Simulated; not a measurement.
# Pd4Lu4Pb2, a composed functional: a self-consistent calculation at fixed positions

Program: an electronic-structure code (development build), plane waves with its own PAW datasets. The cell is strained, with displaced atoms. It was generated, and needn't be a real material.

## Input

Lengths are in Å, energies in eV and positions fractional. Keys for the starting density, mixing and convergence are left out.

```yaml
crystal:
  lattice:
    - [7.645612, -0.005801, -0.004487]
    - [-0.005801, 7.704048, -0.0183]
    - [-0.002076, -0.008468, 3.501521]
  atoms:
    - { symbol: Pd, position: [0.343053, 0.871827, 0.007872] }
    - { symbol: Pd, position: [0.141016, 0.370951, 0.031472] }
    - { symbol: Pd, position: [0.612564, 0.117767, 0.98349] }
    - { symbol: Pd, position: [0.868741, 0.649857, 0.995114] }
    - { symbol: Lu, position: [0.17744, 0.662874, 0.481258] }
    - { symbol: Lu, position: [0.337104, 0.149733, 0.493152] }
    - { symbol: Lu, position: [0.843595, 0.336435, 0.458207] }
    - { symbol: Lu, position: [0.680203, 0.844109, 0.504999] }
    - { symbol: Pb, position: [0.009375, 0.998902, 0.016393] }
    - { symbol: Pb, position: [0.486923, 0.495963, 0.009869] }
kpoints:
  mp_grid: { grid: [1, 1, 3], shift: [0, 0, 0] }
magnetization:
  spin_polarized: false
scf:
  occupations: { method: fermi_dirac }
hamiltonian:
  pseudopotentials: { kind: paw }
  xc:
    exchange: pbe
    correlation: pbe
    exx: { coeff: 0.164, omega: 0.166 }
basis:
  ecutwfc: 420
```

## Result

The hybrid ran on the mesh above. Its free energy and density were then corrected to a 3×3×5 mesh, by adding the change that a PBE run showed between the two meshes.

- Free energy: -110652.8094 eV per cell, -11065.2809 eV per atom (its zero depends on the PAW datasets)
- Valence electrons: 200
- k-points at the start of the run: 2
- Spin: not polarised

Electrons near each atom are the smooth valence density's integral over a sphere (radii in Å: Pd 1.40, Lu 1.40, Pb 1.40). The spheres may overlap, only waves up to 11 Å⁻¹ are summed, and the values aren't ionic charges.

| Atom | Electrons |
|---|---|
| Pd 1 | 17.59 |
| Pd 2 | 17.51 |
| Pd 3 | 17.51 |
| Pd 4 | 17.48 |
| Lu 5 | 22.98 |
| Lu 6 | 23.00 |
| Lu 7 | 22.82 |
| Lu 8 | 22.93 |
| Pb 9 | 12.21 |
| Pb 10 | 12.14 |

Long-wave Fourier components of the smooth valence density, as its integral over the cell times exp(-iG·r), in electrons:

| h k l | d, Å | Re | Im |
|---|---|---|---|
| 0 1 0 | 7.704 | 5.13 | 2.43 |
| 1 0 0 | 7.646 | 1.16 | -5.87 |
| 1 -1 0 | 5.431 | -27.4 | -1.74 |
| 1 1 0 | 5.423 | -29.5 | 4.08 |
| 0 2 0 | 3.852 | -16.7 | 0.66 |
| 2 0 0 | 3.823 | -29.1 | 4.61 |
| 0 0 1 | 3.502 | -4.46 | -10.2 |
| 1 -2 0 | 3.442 | 14.4 | -9.35 |
| 1 2 0 | 3.438 | -27.0 | 2.42 |
| 2 -1 0 | 3.426 | -17.0 | 8.81 |
| 2 1 0 | 3.422 | 13.8 | -12.5 |
| 0 1 -1 | 3.193 | 3.68 | -4.08 |
| 1 0 -1 | 3.185 | 2.18 | 2.52 |
| 1 0 1 | 3.182 | -3.40 | -8.57 |

This state isn't known to be the ground state.
